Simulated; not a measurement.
# Cl8Nb2, HSE06: a self-consistent calculation at fixed positions

Program: an electronic-structure code (development build), plane waves with its own PAW datasets. The cell matches entry 4343693 of the Crystallography Open Database, at 0.976 times its volume per atom.

## Input

Lengths are in Å, energies in eV and positions fractional. Keys for the starting density, mixing and convergence are left out.

```yaml
crystal:
  lattice:
    - [0.0, 6.767854, 0.0]
    - [3.890013, -3.383927, 4.387767]
    - [4.184196, 3.383927, -4.387767]
  atoms:
    - { symbol: Cl, position: [0.66734, 0.19182, 0.85714] }
    - { symbol: Cl, position: [0.33266, 0.80818, 0.14286] }
    - { symbol: Cl, position: [0.26673, 0.7441, 0.69806] }
    - { symbol: Cl, position: [0.22069, 0.2559, 0.30194] }
    - { symbol: Cl, position: [0.73327, 0.2559, 0.30194] }
    - { symbol: Cl, position: [0.77931, 0.7441, 0.69806] }
    - { symbol: Cl, position: [0.2132, 0.24133, 0.81493] }
    - { symbol: Cl, position: [0.7868, 0.75867, 0.18507] }
    - { symbol: Nb, position: [0.22198, 0.0, 0.0] }
    - { symbol: Nb, position: [0.77802, 0.0, 0.0] }
kpoints:
  mp_grid: { grid: [2, 2, 2], shift: [0, 0, 0] }
magnetization:
  spin_polarized: false
scf:
  occupations: { method: gaussian, width: 0.0119 }
hamiltonian:
  pseudopotentials: { kind: paw }
  xc: hse06
basis:
  ecutwfc: 420
```

## Result

The hybrid ran on the mesh above. Its free energy and density were then corrected to a 4×3×3 mesh, by adding the change that a PBE run showed between the two meshes.

- Free energy: -17762.6244 eV per cell, -1776.2624 eV per atom (its zero depends on the PAW datasets)
- Valence electrons: 82
- k-points at the start of the run: 6
- Spin: not polarised

Electrons near each atom are the smooth valence density's integral over a sphere (radii in Å: Cl 1.28, Nb 1.40). The spheres may overlap, only waves up to 11 Å⁻¹ are summed, and the values aren't ionic charges.

| Atom | Electrons |
|---|---|
| Cl 1 | 6.38 |
| Cl 2 | 6.38 |
| Cl 3 | 6.29 |
| Cl 4 | 6.29 |
| Cl 5 | 6.29 |
| Cl 6 | 6.29 |
| Cl 7 | 6.32 |
| Cl 8 | 6.32 |
| Nb 9 | 11.53 |
| Nb 10 | 11.53 |

Long-wave Fourier components of the smooth valence density, as its integral over the cell times exp(-iG·r), in electrons:

| h k l | d, Å | Re | Im |
|---|---|---|---|
| 0 0 1 | 6.042 | 25.6 | 0.00 |
| 0 1 0 | 5.843 | 24.9 | 0.00 |
| 1 0 0 | 5.359 | 1.45 | 0.00 |
| 1 -1 1 | 5.359 | 1.45 | 0.00 |
| 1 0 1 | 5.186 | 3.24 | 0.00 |
| 1 -1 0 | 5.186 | 3.24 | 0.00 |
| 0 1 -1 | 4.388 | 23.6 | 0.00 |
| 0 1 1 | 4.035 | 17.1 | 0.00 |
| 1 -1 2 | 3.386 | -1.11 | 0.00 |
| 1 0 -1 | 3.386 | -1.11 | 0.00 |
| 2 -1 1 | 3.384 | -13.8 | 0.00 |
| 1 1 0 | 3.315 | 0.11 | 0.00 |
| 1 -2 1 | 3.315 | 0.11 | 0.00 |
| 1 0 2 | 3.256 | 0.60 | 0.00 |

This state isn't known to be the ground state.
